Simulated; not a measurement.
# Sn4P6, BLYP with spin-orbit coupling: a self-consistent calculation at fixed positions

Program: an electronic-structure code (development build), plane waves with its own PAW datasets. The cell is a known structure type with other elements put in, at an estimated volume. It was generated, and needn't be a real material.

## Input

Lengths are in Å, energies in eV and positions fractional. Keys for the starting density, mixing and convergence are left out.

```yaml
crystal:
  lattice:
    - [-4.366573, 0.0, 4.080782]
    - [4.366573, 0.0, 4.080782]
    - [0.0, 6.625723, 4.080782]
  atoms:
    - { symbol: Sn, position: [0.718, 0.282, 0.0] }
    - { symbol: Sn, position: [0.282, 0.718, 0.0] }
    - { symbol: Sn, position: [0.75, 0.25, 0.5] }
    - { symbol: Sn, position: [0.25, 0.75, 0.5] }
    - { symbol: P, position: [0.1333, 0.1333, 0.147] }
    - { symbol: P, position: [0.2803, 0.2803, 0.853] }
    - { symbol: P, position: [0.8667, 0.8667, 0.853] }
    - { symbol: P, position: [0.7197, 0.7197, 0.147] }
    - { symbol: P, position: [0.8519, 0.8519, 0.2962] }
    - { symbol: P, position: [0.1481, 0.1481, 0.7038] }
kpoints:
  mp_grid: { grid: [4, 4, 3], shift: [0.5, 0.5, 0.5] }
magnetization:
  noncollinear: true
  spin_orbit: true
scf:
  occupations: { method: fermi_dirac, width: 0.0203 }
hamiltonian:
  pseudopotentials: { kind: paw_fr }
  xc: blyp
basis:
  ecutwfc: 420
```

## Result

- Free energy: -28722.2654 eV per cell, -2872.2265 eV per atom (its zero depends on the PAW datasets)
- Energy extrapolated to zero smearing: -28722.2610 eV per cell
- Valence electrons: 86
- k-points at the start of the run: 16
- Spin: spinor wavefunctions, with every site's spin moment under 0.01 μB

Electrons near each atom are the smooth valence density's integral over a sphere (radii in Å: Sn 1.40, P 1.39). The spheres may overlap, only waves up to 11 Å⁻¹ are summed, and the values aren't ionic charges.

| Atom | Electrons |
|---|---|
| Sn 1 | 12.07 |
| Sn 2 | 12.07 |
| Sn 3 | 12.01 |
| Sn 4 | 12.01 |
| P 5 | 5.28 |
| P 6 | 5.28 |
| P 7 | 5.28 |
| P 8 | 5.28 |
| P 9 | 5.25 |
| P 10 | 5.25 |

Long-wave Fourier components of the smooth valence density, as its integral over the cell times exp(-iG·r), in electrons:

| h k l | d, Å | Re | Im |
|---|---|---|---|
| 0 0 1 | 6.626 | 7.43 | 0.00 |
| 0 1 0 | 5.438 | 3.30 | 0.00 |
| 0 1 1 | 5.438 | 3.28 | 0.00 |
| 1 0 0 | 5.438 | 3.30 | 0.00 |
| 1 0 1 | 5.438 | 3.28 | 0.00 |
| 1 -1 0 | 4.367 | -21.5 | 0.00 |
| 1 1 1 | 4.081 | -4.12 | 0.00 |
| 1 -1 1 | 3.646 | 6.07 | 0.00 |
| 1 -1 -1 | 3.646 | 6.07 | 0.00 |
| 0 1 2 | 3.549 | -7.74 | 0.00 |
| 0 1 -1 | 3.549 | -7.76 | 0.00 |
| 1 0 2 | 3.549 | -7.74 | 0.00 |
| 1 0 -1 | 3.549 | -7.76 | 0.00 |
| 1 1 0 | 3.475 | 30.0 | 0.00 |

This state isn't known to be the ground state.
